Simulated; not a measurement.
# Cd2Ba2Re2, r2SCAN: a self-consistent calculation at fixed positions

Program: an electronic-structure code (development build), plane waves with its own PAW datasets. The cell is a known structure type with other elements put in, at an estimated volume. It was generated, and needn't be a real material.

## Input

Lengths are in Å, energies in eV and positions fractional. Keys for the starting density, mixing and convergence are left out.

```yaml
crystal:
  lattice:
    - [4.631487, 0.0, 0.0]
    - [0.0, 4.631487, 0.0]
    - [0.0, 0.0, 8.151417]
  atoms:
    - { symbol: Cd, position: [0.0, 0.0, 0.0] }
    - { symbol: Cd, position: [0.5, 0.5, 0.0] }
    - { symbol: Ba, position: [0.5, 0.0, 0.668] }
    - { symbol: Ba, position: [0.0, 0.5, 0.332] }
    - { symbol: Re, position: [0.5, 0.0, 0.1905] }
    - { symbol: Re, position: [0.0, 0.5, 0.8095] }
kpoints:
  mp_grid: { grid: [4, 4, 3], shift: [0.5, 0.5, 0.0] }
magnetization:
  spin_polarized: false
scf:
  occupations: { method: fermi_dirac }
  lower_state_search: "off"
hamiltonian:
  pseudopotentials: { kind: paw }
  xc: r2scan
basis:
  ecutwfc: 500
```

## Result

- Free energy: -50220.0041 eV per cell, -8370.0007 eV per atom (its zero depends on the PAW datasets)
- Energy extrapolated to zero smearing: -50219.7934 eV per cell
- Valence electrons: 90
- k-points at the start of the run: 6
- Spin: not polarised

Electrons near each atom are the smooth valence density's integral over a sphere (radii in Å: Cd 1.40, Ba 1.40, Re 1.40). The spheres may overlap, only waves up to 11 Å⁻¹ are summed, and the values aren't ionic charges.

| Atom | Electrons |
|---|---|
| Cd 1 | 18.94 |
| Cd 2 | 18.94 |
| Ba 3 | 7.38 |
| Ba 4 | 7.38 |
| Re 5 | 13.41 |
| Re 6 | 13.41 |

Long-wave Fourier components of the smooth valence density, as its integral over the cell times exp(-iG·r), in electrons:

| h k l | d, Å | Re | Im |
|---|---|---|---|
| 0 0 1 | 8.151 | 39.5 | 0.00 |
| 0 0 2 | 4.076 | 10.4 | 0.00 |
| 0 1 1 | 4.027 | 0.00 | -10.7 |
| 0 1 -1 | 4.027 | 0.00 | 10.7 |
| 1 0 1 | 4.027 | 0.00 | 10.7 |
| 1 0 -1 | 4.027 | 0.00 | -10.7 |
| 1 1 0 | 3.275 | 2.55 | 0.00 |
| 1 -1 0 | 3.275 | 2.55 | 0.00 |
| 0 1 2 | 3.060 | 0.00 | -17.4 |
| 0 1 -2 | 3.060 | 0.00 | 17.4 |
| 1 0 2 | 3.060 | 0.00 | 17.4 |
| 1 0 -2 | 3.060 | 0.00 | -17.4 |
| 1 1 1 | 3.039 | 24.6 | 0.00 |
| 1 1 -1 | 3.039 | 24.6 | 0.00 |

This state isn't known to be the ground state.
